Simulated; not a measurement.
# Br4Cu4Se4Hg4, r2SCAN: a self-consistent calculation at fixed positions

Program: an electronic-structure code (development build), plane waves with its own PAW datasets. The cell is a slab in vacuum. It was generated, and needn't be a real material.

## Input

Lengths are in Å, energies in eV and positions fractional. Keys for the starting density, mixing and convergence are left out.

```yaml
crystal:
  lattice:
    - [10.079706, 0.0, 0.0]
    - [-0.127304, 4.30555, 0.0]
    - [0.0, 0.0, 24.23744767]
  atoms:
    - { symbol: Br, position: [0.244934, 0.995165, 0.35069699] }
    - { symbol: Br, position: [0.750035, 0.020661, 0.38075626] }
    - { symbol: Cu, position: [0.070324, 0.960301, 0.63779393] }
    - { symbol: Cu, position: [0.402608, 0.008305, 0.64719581] }
    - { symbol: Cu, position: [0.565911, 0.998821, 0.47388833] }
    - { symbol: Cu, position: [0.898272, 0.958246, 0.48525273] }
    - { symbol: Br, position: [0.237691, 0.981711, 0.56078982] }
    - { symbol: Br, position: [0.729308, 0.023045, 0.55635295] }
    - { symbol: Se, position: [0.013612, 0.474652, 0.47213505] }
    - { symbol: Se, position: [0.486498, 0.486882, 0.46631517] }
    - { symbol: Se, position: [0.497499, 0.492991, 0.64930301] }
    - { symbol: Se, position: [0.986195, 0.491517, 0.64353758] }
    - { symbol: Hg, position: [0.241984, 0.482329, 0.4730957] }
    - { symbol: Hg, position: [0.721975, 0.484633, 0.63601732] }
    - { symbol: Hg, position: [0.003267, 0.51041, 0.36710342] }
    - { symbol: Hg, position: [0.507943, 0.472303, 0.37463535] }
kpoints:
  mp_grid: { grid: [2, 4, 1], shift: [0.5, 0.5, 0.0] }
magnetization:
  spin_polarized: false
scf:
  occupations: { method: fermi_dirac }
  lower_state_search: "off"
hamiltonian:
  pseudopotentials: { kind: paw }
  xc: r2scan
efield:
  axis: 3
  dipole_correction: true
basis:
  ecutwfc: 500
```

## Result

- Free energy: -114919.9542 eV per cell, -7182.4971 eV per atom (its zero depends on the PAW datasets)
- Energy extrapolated to zero smearing: -114919.8269 eV per cell
- Valence electrons: 248
- k-points at the start of the run: 4
- Spin: not polarised

Electrons near each atom are the smooth valence density's integral over a sphere (radii in Å: Br 1.40, Cu 1.40, Se 1.40, Hg 1.40). The spheres may overlap, only waves up to 11 Å⁻¹ are summed, and the values aren't ionic charges.

| Atom | Electrons |
|---|---|
| Br 1 | 5.98 |
| Br 2 | 5.99 |
| Cu 3 | 18.51 |
| Cu 4 | 18.34 |
| Cu 5 | 18.50 |
| Cu 6 | 18.32 |
| Br 7 | 6.10 |
| Br 8 | 6.16 |
| Se 9 | 15.26 |
| Se 10 | 15.48 |
| Se 11 | 15.29 |
| Se 12 | 15.11 |
| Hg 13 | 18.72 |
| Hg 14 | 18.68 |
| Hg 15 | 18.46 |
| Hg 16 | 18.62 |

Long-wave Fourier components of the smooth valence density, as the integral over the cell of the density times exp(-iG·r), in electrons:

| h k l | d, Å | Re | Im |
|---|---|---|---|
| 0 0 1 | 24.237 | -193 | 21.4 |
| 0 0 2 | 12.119 | 70.1 | -15.3 |
| 1 0 0 | 10.075 | -2.98 | -1.39 |
| 1 0 1 | 9.303 | -0.54 | -1.23 |
| 1 0 -1 | 9.303 | 3.94 | 1.55 |
| 0 0 3 | 8.079 | 33.5 | -21.5 |
| 1 0 2 | 7.747 | 3.82 | -0.19 |
| 1 0 -2 | 7.747 | -2.24 | 3.73 |
| 1 0 3 | 6.303 | -4.77 | 7.69 |
| 1 0 -3 | 6.303 | 0.63 | -10.4 |
| 0 0 4 | 6.059 | -52.6 | 65.0 |
| 1 0 4 | 5.193 | 4.34 | -15.5 |
| 1 0 -4 | 5.193 | -1.19 | 11.6 |
| 2 0 0 | 5.038 | 68.1 | -2.71 |

This state isn't known to be the ground state.
